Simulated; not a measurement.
# Pt4Si4Sr4, r2SCAN: a self-consistent calculation at fixed positions

Program: an electronic-structure code (development build), plane waves with its own PAW datasets. The cell is a known structure type with other elements put in, at an estimated volume. It was generated, and needn't be a real material.

## Input

Lengths are in Å, energies in eV and positions fractional. Keys for the starting density, mixing and convergence are left out.

```yaml
crystal:
  lattice:
    - [7.320922, 0.0, 0.0]
    - [0.0, 4.509855, 0.0]
    - [0.0, 0.0, 7.660832]
  atoms:
    - { symbol: Pt, position: [0.29831, 0.25, 0.39391] }
    - { symbol: Pt, position: [0.20169, 0.75, 0.89391] }
    - { symbol: Pt, position: [0.79831, 0.25, 0.10609] }
    - { symbol: Pt, position: [0.70169, 0.75, 0.60609] }
    - { symbol: Si, position: [0.16234, 0.25, 0.07482] }
    - { symbol: Si, position: [0.33766, 0.75, 0.57482] }
    - { symbol: Si, position: [0.66234, 0.25, 0.42518] }
    - { symbol: Si, position: [0.83766, 0.75, 0.92518] }
    - { symbol: Sr, position: [0.0183, 0.25, 0.68232] }
    - { symbol: Sr, position: [0.4817, 0.75, 0.18232] }
    - { symbol: Sr, position: [0.5183, 0.25, 0.81768] }
    - { symbol: Sr, position: [0.9817, 0.75, 0.31768] }
kpoints:
  mp_grid: { grid: [3, 4, 3], shift: [0.5, 0.5, 0.5] }
magnetization:
  spin_polarized: false
scf:
  occupations: { method: gaussian, width: 0.0766 }
  lower_state_search: "off"
hamiltonian:
  pseudopotentials: { kind: paw }
  xc: r2scan
basis:
  ecutwfc: 500
```

## Result

- Free energy: -66933.5768 eV per cell, -5577.7981 eV per atom (its zero depends on the PAW datasets)
- Energy extrapolated to zero smearing: -66933.5628 eV per cell
- Valence electrons: 128
- k-points at the start of the run: 8
- Spin: not polarised

Electrons near each atom are the smooth valence density's integral over a sphere (radii in Å: Pt 1.40, Si 1.40, Sr 1.40). The spheres may overlap, only waves up to 11 Å⁻¹ are summed, and the values aren't ionic charges.

| Atom | Electrons |
|---|---|
| Pt 1 | 17.05 |
| Pt 2 | 17.05 |
| Pt 3 | 17.05 |
| Pt 4 | 17.05 |
| Si 5 | 3.22 |
| Si 6 | 3.22 |
| Si 7 | 3.22 |
| Si 8 | 3.22 |
| Sr 9 | 8.15 |
| Sr 10 | 8.15 |
| Sr 11 | 8.15 |
| Sr 12 | 8.15 |

Long-wave Fourier components of the smooth valence density, as the integral over the cell of the density times exp(-iG·r), in electrons:

| h k l | d, Å | Re | Im |
|---|---|---|---|
| 1 0 1 | 5.293 | 7.18 | 0.00 |
| 1 0 -1 | 5.293 | 7.18 | 0.00 |
| 0 1 1 | 3.886 | -14.2 | 0.00 |
| 0 1 -1 | 3.886 | 14.2 | 0.00 |
| 0 0 2 | 3.830 | 0.74 | 0.00 |
| 2 0 0 | 3.660 | -23.1 | 0.00 |
| 1 1 1 | 3.433 | 33.2 | 0.00 |
| 1 1 -1 | 3.433 | 33.2 | 0.00 |
| 1 -1 1 | 3.433 | -33.2 | 0.00 |
| 1 -1 -1 | 3.433 | -33.2 | 0.00 |
| 1 0 2 | 3.394 | 39.2 | 0.00 |
| 1 0 -2 | 3.394 | -39.2 | 0.00 |
| 2 0 1 | 3.303 | 18.8 | 0.00 |
| 2 0 -1 | 3.303 | -18.8 | 0.00 |

This state isn't known to be the ground state.
